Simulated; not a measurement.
# SSc2, r2SCAN: a self-consistent calculation at fixed positions

Program: an electronic-structure code (development build), plane waves with its own PAW datasets. The cell is a known structure type with other elements put in, at an estimated volume. It was generated, and needn't be a real material.

## Input

Lengths are in Å, energies in eV and positions fractional. Keys for the starting density, mixing and convergence are left out.

```yaml
crystal:
  lattice:
    - [0.0, 2.975439, 2.975439]
    - [2.975439, 0.0, 2.975439]
    - [2.975439, 2.975439, 0.0]
  atoms:
    - { symbol: S, position: [0.0, 0.0, 0.0] }
    - { symbol: Sc, position: [0.25, 0.25, 0.25] }
    - { symbol: Sc, position: [0.75, 0.75, 0.75] }
kpoints:
  mp_grid: { grid: [5, 5, 5], shift: [0.0, 0.0, 0.0] }
magnetization:
  spin_polarized: false
scf:
  occupations: { method: cold, width: 0.1127 }
  lower_state_search: "off"
hamiltonian:
  pseudopotentials: { kind: paw }
  xc: r2scan
basis:
  ecutwfc: 500
```

## Result

- Free energy: -5189.7189 eV per cell, -1729.9063 eV per atom (its zero depends on the PAW datasets)
- Energy extrapolated to zero smearing: -5189.7143 eV per cell
- Valence electrons: 28
- k-points at the start of the run: 10
- Spin: not polarised

Electrons near each atom are the smooth valence density's integral over a sphere (radii in Å: S 1.32, Sc 1.40). The spheres may overlap, only waves up to 11 Å⁻¹ are summed, and the values aren't ionic charges.

| Atom | Electrons |
|---|---|
| S 1 | 5.70 |
| Sc 2 | 9.88 |
| Sc 3 | 9.88 |

Long-wave Fourier components of the smooth valence density, as its integral over the cell times exp(-iG·r), in electrons:

| h k l | d, Å | Re | Im |
|---|---|---|---|
| 0 0 1 | 3.436 | 3.17 | 0.00 |
| 0 1 0 | 3.436 | 3.17 | 0.00 |
| 1 0 0 | 3.436 | 3.17 | 0.00 |
| 1 1 1 | 3.436 | 3.17 | 0.00 |
| 0 1 1 | 2.975 | -10.1 | 0.00 |
| 1 0 1 | 2.975 | -10.1 | 0.00 |
| 1 1 0 | 2.975 | -10.1 | 0.00 |
| 0 1 -1 | 2.104 | 9.82 | 0.00 |
| 1 0 -1 | 2.104 | 9.82 | 0.00 |
| 1 1 2 | 2.104 | 9.82 | 0.00 |
| 1 -1 0 | 2.104 | 9.82 | 0.00 |
| 1 2 1 | 2.104 | 9.82 | 0.00 |
| 2 1 1 | 2.104 | 9.82 | 0.00 |
| 0 1 2 | 1.794 | 0.33 | 0.00 |

This state isn't known to be the ground state.
